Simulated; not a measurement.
# Se4In2Zn, r2SCAN: a self-consistent calculation at fixed positions

Program: an electronic-structure code (development build), plane waves with its own PAW datasets. The cell is disordered. It was generated, and needn't be a real material.

## Input

Lengths are in Å, energies in eV and positions fractional. Keys for the starting density, mixing and convergence are left out.

```yaml
crystal:
  lattice:
    - [5.141045, 0.874648, -0.416686]
    - [-1.112625, 6.313417, 0.352052]
    - [0.335988, 0.112722, 6.094227]
  atoms:
    - { symbol: Se, position: [0.333351, 0.152166, 0.0493] }
    - { symbol: Se, position: [0.190275, 0.786408, 0.64284] }
    - { symbol: Se, position: [0.413716, 0.669788, 0.088587] }
    - { symbol: Se, position: [0.910843, 0.867174, 0.216479] }
    - { symbol: In, position: [0.869661, 0.44048, 0.87911] }
    - { symbol: Zn, position: [0.311559, 0.371835, 0.478489] }
    - { symbol: In, position: [0.68846, 0.018889, 0.66022] }
kpoints:
  mp_grid: { grid: [4, 3, 3], shift: [0.5, 0.5, 0.0] }
magnetization:
  spin_polarized: false
scf:
  occupations: { method: cold, width: 0.1101 }
  lower_state_search: "off"
hamiltonian:
  pseudopotentials: { kind: paw }
  xc: r2scan
basis:
  ecutwfc: 500
```

## Result

- Free energy: -36459.8927 eV per cell, -5208.5561 eV per atom (its zero depends on the PAW datasets)
- Energy extrapolated to zero smearing: -36459.8917 eV per cell
- Valence electrons: 102
- k-points at the start of the run: 18
- Spin: not polarised

Electrons near each atom are the smooth valence density's integral over a sphere (radii in Å: Se 1.40, In 1.40, Zn 1.40). The spheres may overlap, only waves up to 11 Å⁻¹ are summed, and the values aren't ionic charges.

| Atom | Electrons |
|---|---|
| Se 1 | 14.72 |
| Se 2 | 14.77 |
| Se 3 | 14.69 |
| Se 4 | 14.68 |
| In 5 | 11.22 |
| Zn 6 | 10.77 |
| In 7 | 11.25 |

Long-wave Fourier components of the smooth valence density, as the integral over the cell of the density times exp(-iG·r), in electrons:

| h k l | d, Å | Re | Im |
|---|---|---|---|
| 0 1 0 | 6.407 | 7.62 | 12.4 |
| 0 0 1 | 6.091 | 11.4 | 0.68 |
| 1 0 0 | 5.230 | -2.74 | -17.0 |
| 0 1 1 | 4.561 | 1.67 | -3.84 |
| 0 1 -1 | 4.282 | -7.75 | 1.08 |
| 1 -1 0 | 4.069 | 2.67 | -1.88 |
| 1 1 0 | 4.034 | 3.39 | 16.0 |
| 1 0 -1 | 4.011 | -1.80 | -0.87 |
| 1 0 1 | 3.926 | -9.76 | 4.58 |
| 1 -1 -1 | 3.476 | -0.61 | 23.3 |
| 1 1 1 | 3.400 | -0.56 | -20.8 |
| 1 1 -1 | 3.328 | -12.8 | -24.2 |
| 1 -1 1 | 3.298 | 3.01 | -35.3 |
| 0 2 0 | 3.204 | -7.92 | 8.04 |

This state isn't known to be the ground state.
